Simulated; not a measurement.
# In4S2O10, a composed functional: a self-consistent calculation at fixed positions

Program: an electronic-structure code (development build), plane waves with its own PAW datasets. The cell is a known structure type with other elements put in, at an estimated volume. It was generated, and needn't be a real material.

## Input

Lengths are in Å, energies in eV and positions fractional. Keys for the starting density, mixing and convergence are left out.

```yaml
crystal:
  lattice:
    - [0.0, 5.517995, 0.0]
    - [6.667013, -2.758998, 0.0]
    - [2.997662, 0.0, -6.165232]
  atoms:
    - { symbol: In, position: [0.1466, 0.2932, 0.895] }
    - { symbol: In, position: [0.8534, 0.7068, 0.105] }
    - { symbol: In, position: [0.5258, 0.0516, 0.7285] }
    - { symbol: In, position: [0.4742, 0.9484, 0.2715] }
    - { symbol: S, position: [0.829, 0.658, 0.656] }
    - { symbol: S, position: [0.171, 0.342, 0.344] }
    - { symbol: O, position: [0.111, 0.222, 0.571] }
    - { symbol: O, position: [0.889, 0.778, 0.429] }
    - { symbol: O, position: [0.066, 0.71, 0.749] }
    - { symbol: O, position: [0.356, 0.29, 0.251] }
    - { symbol: O, position: [0.934, 0.29, 0.251] }
    - { symbol: O, position: [0.644, 0.71, 0.749] }
    - { symbol: O, position: [0.713, 0.426, 0.716] }
    - { symbol: O, position: [0.287, 0.574, 0.284] }
    - { symbol: O, position: [0.246, 0.0, 0.0] }
    - { symbol: O, position: [0.754, 0.0, 0.0] }
kpoints:
  mp_grid: { grid: [4, 3, 3], shift: [0.5, 0.0, 0.0] }
magnetization:
  spin_polarized: false
scf:
  occupations: { method: fermi_dirac }
  lower_state_search: "off"
hamiltonian:
  pseudopotentials: { kind: paw }
  xc: { exchange: r2scan, correlation: pbesol }
basis:
  ecutwfc: 500
```

## Result

- Free energy: -29993.0047 eV per cell, -1874.5628 eV per atom (its zero depends on the PAW datasets)
- Energy extrapolated to zero smearing: -29992.9439 eV per cell
- Valence electrons: 124
- k-points at the start of the run: 18
- Spin: not polarised

Electrons near each atom are the smooth valence density's integral over a sphere (radii in Å: In 1.40, S 1.32, O 0.95). The spheres may overlap, only waves up to 11 Å⁻¹ are summed, and the values aren't ionic charges.

| Atom | Electrons |
|---|---|
| In 1 | 11.20 |
| In 2 | 11.20 |
| In 3 | 11.17 |
| In 4 | 11.17 |
| S 5 | 11.30 |
| S 6 | 11.30 |
| O 7 | 6.10 |
| O 8 | 6.10 |
| O 9 | 6.04 |
| O 10 | 6.04 |
| O 11 | 6.04 |
| O 12 | 6.04 |
| O 13 | 6.10 |
| O 14 | 6.10 |
| O 15 | 5.68 |
| O 16 | 5.68 |

Long-wave Fourier components of the smooth valence density, as its integral over the cell times exp(-iG·r), in electrons:

| h k l | d, Å | Re | Im |
|---|---|---|---|
| 0 0 1 | 6.165 | 7.83 | 0.00 |
| 0 1 0 | 5.996 | 7.54 | 0.00 |
| 0 1 1 | 5.729 | 8.12 | 0.00 |
| 1 0 0 | 5.013 | 5.42 | 0.00 |
| 1 -1 0 | 5.013 | 5.42 | 0.00 |
| 1 -1 -1 | 4.292 | -6.79 | 0.00 |
| 1 0 1 | 4.292 | -6.79 | 0.00 |
| 0 1 -1 | 3.586 | 5.27 | 0.00 |
| 1 0 -1 | 3.582 | 12.0 | 0.00 |
| 1 -1 1 | 3.582 | 12.0 | 0.00 |
| 0 1 2 | 3.415 | 18.0 | 0.00 |
| 1 1 1 | 3.405 | 1.69 | 0.00 |
| 1 -2 -1 | 3.405 | 1.69 | 0.00 |
| 0 2 1 | 3.329 | 16.7 | 0.00 |

This state isn't known to be the ground state.
